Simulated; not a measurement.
# Al4Zr2, PBE: a self-consistent calculation at fixed positions

Program: an electronic-structure code (development build), plane waves with its own PAW datasets. The cell is a known structure type with other elements put in, at an estimated volume. It was generated, and needn't be a real material.

## Input

Lengths are in Å, energies in eV and positions fractional. Keys for the starting density, mixing and convergence are left out.

```yaml
crystal:
  lattice:
    - [1.595578, 2.763617, 0.0]
    - [-1.595578, 2.763617, 0.0]
    - [0.0, -1.842411, 11.447978]
  atoms:
    - { symbol: Al, position: [0.29, 0.29, 0.87] }
    - { symbol: Al, position: [0.71, 0.71, 0.13] }
    - { symbol: Al, position: [0.123, 0.123, 0.369] }
    - { symbol: Al, position: [0.877, 0.877, 0.631] }
    - { symbol: Zr, position: [0.417, 0.417, 0.251] }
    - { symbol: Zr, position: [0.583, 0.583, 0.749] }
kpoints:
  mp_grid: { grid: [6, 6, 2], shift: [0.0, 0.0, 0.0] }
magnetization:
  spin_polarized: false
scf:
  occupations: { method: cold, width: 0.1968 }
  lower_state_search: "off"
hamiltonian:
  pseudopotentials: { kind: paw }
  xc: pbe
basis:
  ecutwfc: 420
```

## Result

- Free energy: -10504.5107 eV per cell, -1750.7518 eV per atom (its zero depends on the PAW datasets)
- Energy extrapolated to zero smearing: -10504.5025 eV per cell
- Valence electrons: 36
- k-points at the start of the run: 26
- Spin: not polarised

Electrons near each atom are the smooth valence density's integral over a sphere (radii in Å: Al 1.40, Zr 1.40). The spheres may overlap, only waves up to 11 Å⁻¹ are summed, and the values aren't ionic charges.

| Atom | Electrons |
|---|---|
| Al 1 | 2.72 |
| Al 2 | 2.72 |
| Al 3 | 2.79 |
| Al 4 | 2.79 |
| Zr 5 | 11.34 |
| Zr 6 | 11.34 |

Long-wave Fourier components of the smooth valence density, as its integral over the cell times exp(-iG·r), in electrons:

| h k l | d, Å | Re | Im |
|---|---|---|---|
| 0 0 1 | 11.448 | -0.11 | 0.00 |
| 0 0 2 | 5.724 | -20.3 | 0.00 |
| 0 0 3 | 3.816 | 0.33 | 0.00 |
| 0 0 4 | 2.862 | 9.84 | 0.00 |
| 0 1 0 | 2.755 | -9.13 | 0.00 |
| 1 1 -1 | 2.755 | -9.13 | 0.00 |
| 1 0 0 | 2.755 | -9.13 | 0.00 |
| 0 1 -1 | 2.728 | 5.00 | 0.00 |
| 1 1 0 | 2.728 | 4.99 | 0.00 |
| 1 0 -1 | 2.728 | 5.00 | 0.00 |
| 0 1 1 | 2.631 | -5.08 | 0.00 |
| 1 0 1 | 2.631 | -5.08 | 0.00 |
| 1 1 -2 | 2.631 | -5.07 | 0.00 |
| 0 1 -2 | 2.564 | 7.82 | 0.00 |

This state isn't known to be the ground state.
